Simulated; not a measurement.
# F2Os4, PBE: a self-consistent calculation at fixed positions

Program: an electronic-structure code (development build), plane waves with its own PAW datasets. The cell is a known structure type with other elements put in, at an estimated volume. It was generated, and needn't be a real material.

## Input

Lengths are in Å, energies in eV and positions fractional. Keys for the starting density, mixing and convergence are left out.

```yaml
crystal:
  lattice:
    - [0.0, 3.449081, 3.449081]
    - [3.449081, 0.0, 3.449081]
    - [3.449081, 3.449081, 0.0]
  atoms:
    - { symbol: F, position: [0.0, 0.0, 0.0] }
    - { symbol: F, position: [0.25, 0.25, 0.25] }
    - { symbol: Os, position: [0.625, 0.625, 0.625] }
    - { symbol: Os, position: [0.125, 0.625, 0.625] }
    - { symbol: Os, position: [0.625, 0.625, 0.125] }
    - { symbol: Os, position: [0.625, 0.125, 0.625] }
kpoints:
  mp_grid: { grid: [5, 5, 5], shift: [0.0, 0.0, 0.0] }
magnetization:
  spin_polarized: false
scf:
  occupations: { method: gaussian, width: 0.0972 }
  lower_state_search: "off"
hamiltonian:
  pseudopotentials: { kind: paw }
  xc: pbe
total_charge: 2
basis:
  ecutwfc: 420
```

## Result

- Free energy: -47175.9142 eV per cell, -7862.6524 eV per atom (its zero depends on the PAW datasets)
- Energy extrapolated to zero smearing: -47175.9031 eV per cell
- Valence electrons: 76
- k-points at the start of the run: 10
- Spin: not polarised

Electrons near each atom are the smooth valence density's integral over a sphere (radii in Å: F 0.96, Os 1.40). The spheres may overlap, only waves up to 11 Å⁻¹ are summed, and the values aren't ionic charges.

| Atom | Electrons |
|---|---|
| F 1 | 6.46 |
| F 2 | 6.46 |
| Os 3 | 15.08 |
| Os 4 | 15.08 |
| Os 5 | 15.08 |
| Os 6 | 15.08 |

Long-wave Fourier components of the smooth valence density, as its integral over the cell times exp(-iG·r), in electrons:

| h k l | d, Å | Re | Im |
|---|---|---|---|
| 0 0 1 | 3.983 | -9.84 | 9.84 |
| 0 1 0 | 3.983 | -9.84 | 9.84 |
| 1 0 0 | 3.983 | -9.84 | 9.84 |
| 1 1 1 | 3.983 | -9.84 | -9.84 |
| 0 1 -1 | 2.439 | 9.70 | 0.00 |
| 1 0 -1 | 2.439 | 9.70 | 0.00 |
| 1 1 2 | 2.439 | 9.70 | 0.00 |
| 1 2 1 | 2.439 | 9.70 | 0.00 |
| 1 -1 0 | 2.439 | 9.70 | 0.00 |
| 2 1 1 | 2.439 | 9.70 | 0.00 |
| 0 1 2 | 2.080 | 11.7 | 11.7 |
| 0 2 1 | 2.080 | 11.7 | 11.7 |
| 1 0 2 | 2.080 | 11.7 | 11.7 |
| 1 1 -1 | 2.080 | 11.7 | -11.7 |

This state isn't known to be the ground state.
